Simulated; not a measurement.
# Mn2S2, r2SCAN: a self-consistent calculation at fixed positions

Program: an electronic-structure code (development build), plane waves with its own PAW datasets. The cell matches entry 1011382 of the Crystallography Open Database, at 0.993 times its volume per atom.

## Input

Lengths are in Å, energies in eV and positions fractional. Keys for the starting density, mixing and convergence are left out.

```yaml
crystal:
  lattice:
    - [0.0, 2.788136, 2.788136]
    - [5.576272, 0.0, 5.576272]
    - [2.788136, 2.788136, 0.0]
  atoms:
    - { symbol: Mn, position: [0.0, 0.0, 0.0], spin: -4.5 }
    - { symbol: Mn, position: [0.0, 0.5, 0.0], spin: 4.5 }
    - { symbol: S, position: [0.25, 0.125, 0.25], spin: 0.0 }
    - { symbol: S, position: [0.25, 0.625, 0.25], spin: 0.0 }
kpoints:
  mp_grid: { grid: [6, 3, 6], shift: [0.0, 0.0, 0.0] }
magnetization:
  spin_polarized: true
scf:
  occupations: { method: methfessel_paxton, width: 0.0745 }
hamiltonian:
  pseudopotentials: { kind: paw }
  xc: r2scan
basis:
  ecutwfc: 500
```

## Result

- Free energy: -9624.0073 eV per cell, -2406.0018 eV per atom (its zero depends on the PAW datasets)
- Energy extrapolated to zero smearing: -9624.0073 eV per cell
- Valence electrons: 42
- k-points at the start of the run: 56 (the crystal's symmetry wasn't imposed)
- Spin: collinear
- Total spin moment of the cell: about 0.0 μB

Electrons near each atom are the smooth valence density's integral over a sphere (radii in Å: Mn 1.40, S 1.32). The spheres may overlap, only waves up to 11 Å⁻¹ are summed, and the values aren't ionic charges. The spin moments are the program's own, from other spheres that don't overlap.

| Atom | Electrons | Spin moment, μB |
|---|---|---|
| Mn 1 | 14.08 | -4.18 |
| Mn 2 | 14.08 | 4.18 |
| S 3 | 5.51 | -0.05 |
| S 4 | 5.51 | 0.05 |

Long-wave Fourier components of the smooth valence density, as its integral over the cell times exp(-iG·r), in electrons:

| h k l | d, Å | Re | Im |
|---|---|---|---|
| 0 0 1 | 3.220 | 21.4 | -6.03 |
| 0 2 0 | 3.220 | 21.4 | -6.01 |
| 1 0 0 | 3.220 | 21.4 | -6.03 |
| 1 2 1 | 3.220 | 21.4 | 6.03 |
| 0 2 1 | 2.788 | 15.1 | 0.00 |
| 1 0 1 | 2.788 | 15.1 | 0.00 |
| 1 2 0 | 2.788 | 15.1 | 0.00 |
| 0 2 -1 | 1.972 | 16.4 | 0.01 |
| 1 0 -1 | 1.972 | 16.4 | 0.00 |
| 1 2 2 | 1.972 | 16.4 | 0.00 |
| 1 4 1 | 1.972 | 16.4 | 0.01 |
| 1 -2 0 | 1.972 | 16.4 | -0.01 |
| 2 2 1 | 1.972 | 16.4 | 0.00 |
| 0 2 2 | 1.681 | 12.4 | 0.33 |

This state isn't known to be the ground state.
